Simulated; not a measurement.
# Rh3F9, PBE with spin-orbit coupling: a self-consistent calculation at fixed positions

Program: an electronic-structure code (development build), plane waves with its own PAW datasets. The cell matches entry 1010417 of the Crystallography Open Database, at 1.020 times its volume per atom.

## Input

Lengths are in Å, energies in eV and positions fractional. Keys for the starting density, mixing and convergence are left out.

```yaml
crystal:
  lattice:
    - [2.455868, 4.253683, 0.0]
    - [-2.455868, 4.253683, 0.0]
    - [0.0, 0.0, 6.854286]
  atoms:
    - { symbol: Rh, position: [0.0, 0.0, 0.0] }
    - { symbol: Rh, position: [0.3333, 0.3334, 0.667] }
    - { symbol: Rh, position: [0.6667, 0.6666, 0.333] }
    - { symbol: F, position: [0.667, 0.0, 0.5] }
    - { symbol: F, position: [0.333, 0.667, 0.5] }
    - { symbol: F, position: [0.0, 0.333, 0.5] }
    - { symbol: F, position: [0.167, 0.666, 0.167] }
    - { symbol: F, position: [0.167, 0.167, 0.167] }
    - { symbol: F, position: [0.666, 0.167, 0.167] }
    - { symbol: F, position: [0.833, 0.334, 0.833] }
    - { symbol: F, position: [0.334, 0.833, 0.833] }
    - { symbol: F, position: [0.833, 0.833, 0.833] }
kpoints:
  mp_grid: { grid: [4, 4, 3], shift: [0.0, 0.0, 0.5] }
magnetization:
  noncollinear: true
  spin_orbit: true
scf:
  occupations: { method: gaussian, width: 0.0286 }
hamiltonian:
  pseudopotentials: { kind: paw_fr }
  xc: pbe
basis:
  ecutwfc: 420
```

## Result

- Free energy: -26476.3528 eV per cell, -2206.3627 eV per atom (its zero depends on the PAW datasets)
- Energy extrapolated to zero smearing: -26476.3524 eV per cell
- Valence electrons: 114
- k-points at the start of the run: 17
- Spin: spinor wavefunctions, with every site's spin moment under 0.01 μB

Electrons near each atom are the smooth valence density's integral over a sphere (radii in Å: Rh 1.40, F 0.96). The spheres may overlap, only waves up to 11 Å⁻¹ are summed, and the values aren't ionic charges.

| Atom | Electrons |
|---|---|
| Rh 1 | 18.16 |
| Rh 2 | 15.91 |
| Rh 3 | 15.91 |
| F 4 | 6.67 |
| F 5 | 6.67 |
| F 6 | 6.67 |
| F 7 | 6.73 |
| F 8 | 6.73 |
| F 9 | 6.73 |
| F 10 | 6.73 |
| F 11 | 6.73 |
| F 12 | 6.73 |

Long-wave Fourier components of the smooth valence density, as the integral over the cell of the density times exp(-iG·r), in electrons:

| h k l | d, Å | Re | Im |
|---|---|---|---|
| 0 0 1 | 6.854 | -0.04 | 0.00 |
| 0 1 0 | 4.254 | 6.05 | 0.00 |
| 1 0 0 | 4.254 | 6.06 | 0.00 |
| 1 1 0 | 4.254 | 6.06 | 0.00 |
| 0 1 1 | 3.614 | 29.7 | 0.00 |
| 0 1 -1 | 3.614 | 11.7 | 0.00 |
| 1 0 1 | 3.614 | 29.7 | 0.00 |
| 1 0 -1 | 3.614 | 11.6 | 0.00 |
| 1 1 1 | 3.614 | 11.6 | 0.00 |
| 1 1 -1 | 3.614 | 29.7 | 0.00 |
| 0 0 2 | 3.427 | -0.29 | 0.00 |
| 0 1 2 | 2.669 | -10.3 | 0.00 |
| 0 1 -2 | 2.669 | 33.7 | 0.00 |
| 1 0 2 | 2.669 | -10.3 | 0.00 |

A later search on this cell and these settings reached a state 6.3 meV per atom lower, so the state above isn't the ground state.
